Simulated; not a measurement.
# TlSc3Si, r2SCAN: a self-consistent calculation at fixed positions

Program: an electronic-structure code (development build), plane waves with its own PAW datasets. The cell is a known structure type with other elements put in, then strained and with its atoms displaced. It was generated, and needn't be a real material.

## Input

Lengths are in Å, energies in eV and positions fractional. Keys for the starting density, mixing and convergence are left out.

```yaml
crystal:
  lattice:
    - [4.806072, 0.067784, 0.021982]
    - [0.067784, 4.710009, 0.090064]
    - [0.021982, 0.090064, 4.740965]
  atoms:
    - { symbol: Tl, position: [0.986233, 0.003022, 0.997397] }
    - { symbol: Sc, position: [0.97491, 0.522071, 0.51897] }
    - { symbol: Sc, position: [0.513859, 0.014637, 0.495681] }
    - { symbol: Sc, position: [0.48946, 0.524634, 0.00981] }
    - { symbol: Si, position: [0.500194, 0.500886, 0.511945] }
kpoints:
  mp_grid: { grid: [4, 4, 4], shift: [0.0, 0.0, 0.0] }
magnetization:
  spin_polarized: false
scf:
  occupations: { method: fermi_dirac }
  lower_state_search: "off"
hamiltonian:
  pseudopotentials: { kind: paw }
  xc: r2scan
basis:
  ecutwfc: 500
```

## Result

- Free energy: -18520.1360 eV per cell, -3704.0272 eV per atom (its zero depends on the PAW datasets)
- Energy extrapolated to zero smearing: -18520.0948 eV per cell
- Valence electrons: 50
- k-points at the start of the run: 36
- Spin: not polarised

Electrons near each atom are the smooth valence density's integral over a sphere (radii in Å: Tl 1.40, Sc 1.40, Si 1.40). The spheres may overlap, only waves up to 11 Å⁻¹ are summed, and the values aren't ionic charges.

| Atom | Electrons |
|---|---|
| Tl 1 | 11.37 |
| Sc 2 | 9.68 |
| Sc 3 | 9.73 |
| Sc 4 | 9.70 |
| Si 5 | 4.28 |

Long-wave Fourier components of the smooth valence density, as its integral over the cell times exp(-iG·r), in electrons:

| h k l | d, Å | Re | Im |
|---|---|---|---|
| 1 0 0 | 4.804 | -1.27 | 2.42 |
| 0 0 1 | 4.738 | -1.11 | 0.61 |
| 0 1 0 | 4.706 | -1.00 | 1.52 |
| 1 1 0 | 3.410 | 2.73 | 0.97 |
| 0 1 1 | 3.404 | 2.59 | 0.02 |
| 1 0 1 | 3.388 | 2.59 | -0.07 |
| 1 0 -1 | 3.360 | 2.84 | -2.90 |
| 1 -1 0 | 3.316 | 2.60 | 0.26 |
| 0 1 -1 | 3.277 | 2.49 | 1.13 |
| 1 1 1 | 2.813 | 23.1 | -1.76 |
| 1 -1 -1 | 2.744 | 22.0 | 4.34 |
| 1 1 -1 | 2.725 | 22.4 | -0.26 |
| 1 -1 1 | 2.690 | 22.1 | 2.91 |
| 2 0 0 | 2.402 | 20.4 | 2.12 |

This state isn't known to be the ground state.
